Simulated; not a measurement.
# ICl2H4, PBE: a self-consistent calculation at fixed positions

Program: an electronic-structure code (development build), plane waves with its own PAW datasets. The system is an isolated atom, molecule or cluster in a periodic box.

## Input

Lengths are in Å, energies in eV and positions fractional. Keys for the starting density, mixing and convergence are left out.

```yaml
crystal:
  lattice:
    - [12.911423, 0.0, 0.0]
    - [0.0, 12.222371, 0.0]
    - [0.0, 0.0, 12.465229]
  atoms:
    - { symbol: I, position: [0.530793731, 0.508090509, 0.533733508] }
    - { symbol: Cl, position: [0.369021359, 0.610174597, 0.551352381] }
    - { symbol: Cl, position: [0.446392638, 0.389825403, 0.382230497] }
    - { symbol: H, position: [0.630978641, 0.428865119, 0.49887723] }
    - { symbol: H, position: [0.600513285, 0.575927042, 0.617769503] }
    - { symbol: H, position: [0.486377151, 0.4158264, 0.616518097] }
    - { symbol: H, position: [0.578184715, 0.595714971, 0.426530935] }
kpoints:
  mp_grid: { grid: [1, 1, 1], shift: [0.0, 0.0, 0.0] }
magnetization:
  spin_polarized: false
scf:
  occupations: { method: gaussian, width: 0.0177 }
  lower_state_search: "off"
hamiltonian:
  pseudopotentials: { kind: paw }
  xc: pbe
total_charge: 1
basis:
  ecutwfc: 420
```

## Result

- Free energy: -9724.0723 eV per cell, -1389.1532 eV per atom (its zero depends on the PAW datasets)
- Energy extrapolated to zero smearing: -9724.0723 eV per cell
- Valence electrons: 34
- k-points at the start of the run: 1
- Spin: not polarised

Electrons near each atom are the smooth valence density's integral over a sphere (radii in Å: I 1.40, Cl 1.28, H 0.66). The spheres may overlap, only waves up to 11 Å⁻¹ are summed, and the values aren't ionic charges.

| Atom | Electrons |
|---|---|
| I 1 | 15.36 |
| Cl 2 | 6.08 |
| Cl 3 | 6.05 |
| H 4 | 0.65 |
| H 5 | 0.69 |
| H 6 | 0.66 |
| H 7 | 0.57 |

Long-wave Fourier components of the smooth valence density, as its integral over the cell times exp(-iG·r), in electrons:

| h k l | d, Å | Re | Im |
|---|---|---|---|
| 1 0 0 | 12.911 | -29.5 | -2.68 |
| 0 0 1 | 12.465 | -29.8 | 1.60 |
| 0 1 0 | 12.222 | -29.2 | 0.82 |
| 1 0 1 | 8.968 | 25.2 | 0.87 |
| 1 0 -1 | 8.968 | 26.5 | 2.98 |
| 1 1 0 | 8.876 | 26.9 | 1.40 |
| 1 -1 0 | 8.876 | 24.4 | 0.85 |
| 0 1 1 | 8.727 | 21.8 | -3.60 |
| 0 1 -1 | 8.727 | 29.9 | 0.46 |
| 1 1 1 | 7.230 | -20.2 | 3.15 |
| 1 1 -1 | 7.230 | -28.2 | -3.34 |
| 1 -1 1 | 7.230 | -23.9 | -1.23 |
| 1 -1 -1 | 7.230 | -18.6 | -1.07 |
| 2 0 0 | 6.456 | 19.2 | 2.23 |

This state isn't known to be the ground state.
